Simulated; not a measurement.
# Se6P2Pb2, r2SCAN with spin-orbit coupling: a self-consistent calculation at fixed positions

Program: an electronic-structure code (development build), plane waves with its own PAW datasets. The cell is a known structure type with other elements put in, at an estimated volume. It was generated, and needn't be a real material.

## Input

Lengths are in Å, energies in eV and positions fractional. Keys for the starting density, mixing and convergence are left out.

```yaml
crystal:
  lattice:
    - [0.0, 7.229061, 0.0]
    - [4.159962, -3.61453, 4.730042]
    - [4.159962, 3.61453, -4.730042]
  atoms:
    - { symbol: Se, position: [0.5, 0.3051, 0.3051] }
    - { symbol: Se, position: [0.5, 0.6949, 0.6949] }
    - { symbol: P, position: [0.3372, 0.3372, 0.6628] }
    - { symbol: P, position: [0.6628, 0.6628, 0.3372] }
    - { symbol: Pb, position: [0.0, 0.7351, 0.7351] }
    - { symbol: Pb, position: [0.0, 0.2649, 0.2649] }
    - { symbol: Se, position: [0.4647, 0.222, 0.778] }
    - { symbol: Se, position: [0.9793, 0.222, 0.778] }
    - { symbol: Se, position: [0.5353, 0.778, 0.222] }
    - { symbol: Se, position: [0.0207, 0.778, 0.222] }
kpoints:
  mp_grid: { grid: [3, 3, 3], shift: [0.0, 0.0, 0.0] }
magnetization:
  noncollinear: true
  spin_orbit: true
scf:
  occupations: { method: cold, width: 0.0785 }
hamiltonian:
  pseudopotentials: { kind: paw_fr }
  xc: r2scan
basis:
  ecutwfc: 500
```

## Result

- Free energy: -58141.8479 eV per cell, -5814.1848 eV per atom (its zero depends on the PAW datasets)
- Energy extrapolated to zero smearing: -58141.8438 eV per cell
- Valence electrons: 134
- k-points at the start of the run: 8
- Spin: spinor wavefunctions, with every site's spin moment under 0.01 μB

Electrons near each atom are the smooth valence density's integral over a sphere (radii in Å: Se 1.40, P 1.39, Pb 1.40). The spheres may overlap, only waves up to 11 Å⁻¹ are summed, and the values aren't ionic charges.

| Atom | Electrons |
|---|---|
| Se 1 | 15.23 |
| Se 2 | 15.23 |
| P 3 | 5.46 |
| P 4 | 5.46 |
| Pb 5 | 11.80 |
| Pb 6 | 11.80 |
| Se 7 | 15.18 |
| Se 8 | 15.18 |
| Se 9 | 15.18 |
| Se 10 | 15.18 |

Long-wave Fourier components of the smooth valence density, as the integral over the cell of the density times exp(-iG·r), in electrons:

| h k l | d, Å | Re | Im |
|---|---|---|---|
| 0 0 1 | 6.247 | -5.86 | 0.00 |
| 0 1 0 | 6.247 | -5.86 | 0.00 |
| 1 0 0 | 5.744 | -8.80 | 0.00 |
| 1 -1 1 | 5.744 | -8.80 | 0.00 |
| 1 0 1 | 5.457 | 17.1 | 0.00 |
| 1 -1 0 | 5.457 | 17.1 | 0.00 |
| 0 1 -1 | 4.730 | -5.83 | 0.00 |
| 0 1 1 | 4.160 | 18.3 | 0.00 |
| 2 -1 1 | 3.615 | -2.31 | 0.00 |
| 1 1 0 | 3.574 | 2.35 | 0.00 |
| 1 -1 2 | 3.574 | 2.35 | 0.00 |
| 1 0 -1 | 3.574 | 2.35 | 0.00 |
| 1 -2 1 | 3.574 | 2.35 | 0.00 |
| 2 0 1 | 3.129 | -18.8 | 0.00 |

This state isn't known to be the ground state.
